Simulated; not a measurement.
# Mo, PBE: a self-consistent calculation at fixed positions

Program: an electronic-structure code (development build), plane waves with its own PAW datasets. The system is an isolated atom, molecule or cluster in a periodic box.

## Input

Lengths are in Å, energies in eV and positions fractional. Keys for the starting density, mixing and convergence are left out.

```yaml
crystal:
  lattice:
    - [6.917342, 0.0, 0.0]
    - [0.0, 7.579449, 0.0]
    - [0.0, 0.0, 7.726323]
  atoms:
    - { symbol: Mo, position: [0.120624, 0.685647, 0.948071] }
kpoints:
  mp_grid: { grid: [1, 1, 1], shift: [0.0, 0.0, 0.0] }
magnetization:
  spin_polarized: false
scf:
  occupations: { method: fermi_dirac }
  lower_state_search: "off"
hamiltonian:
  pseudopotentials: { kind: paw }
  xc: pbe
basis:
  ecutwfc: 420
```

## Result

- Free energy: -4946.1606 eV per cell, -4946.1606 eV per atom (its zero depends on the PAW datasets)
- Energy extrapolated to zero smearing: -4945.7518 eV per cell
- Valence electrons: 14
- k-points at the start of the run: 1
- Spin: not polarised

Electrons near each atom are the smooth valence density's integral over a sphere (radii in Å: Mo 1.40). The spheres may overlap, only waves up to 11 Å⁻¹ are summed, and the values aren't ionic charges.

| Atom | Electrons |
|---|---|
| Mo 1 | 12.05 |

Long-wave Fourier components of the smooth valence density, as its integral over the cell times exp(-iG·r), in electrons:

| h k l | d, Å | Re | Im |
|---|---|---|---|
| 0 0 1 | 7.726 | 11.8 | 4.00 |
| 0 1 0 | 7.579 | -4.89 | 11.4 |
| 1 0 0 | 6.917 | 8.81 | -8.34 |
| 0 1 1 | 5.411 | -7.50 | 8.38 |
| 0 1 -1 | 5.411 | -0.88 | 11.2 |
| 1 0 1 | 5.154 | 9.99 | -4.60 |
| 1 0 -1 | 5.154 | 5.15 | -9.72 |
| 1 1 0 | 5.109 | 3.80 | 10.3 |
| 1 -1 0 | 5.109 | -10.1 | -4.36 |
| 1 1 1 | 4.262 | 0.27 | 10.0 |
| 1 1 -1 | 4.262 | 6.31 | 7.80 |
| 1 -1 1 | 4.262 | -7.44 | -6.73 |
| 1 -1 -1 | 4.262 | -9.99 | -0.82 |
| 0 0 2 | 3.863 | 7.54 | 5.77 |

This state isn't known to be the ground state.
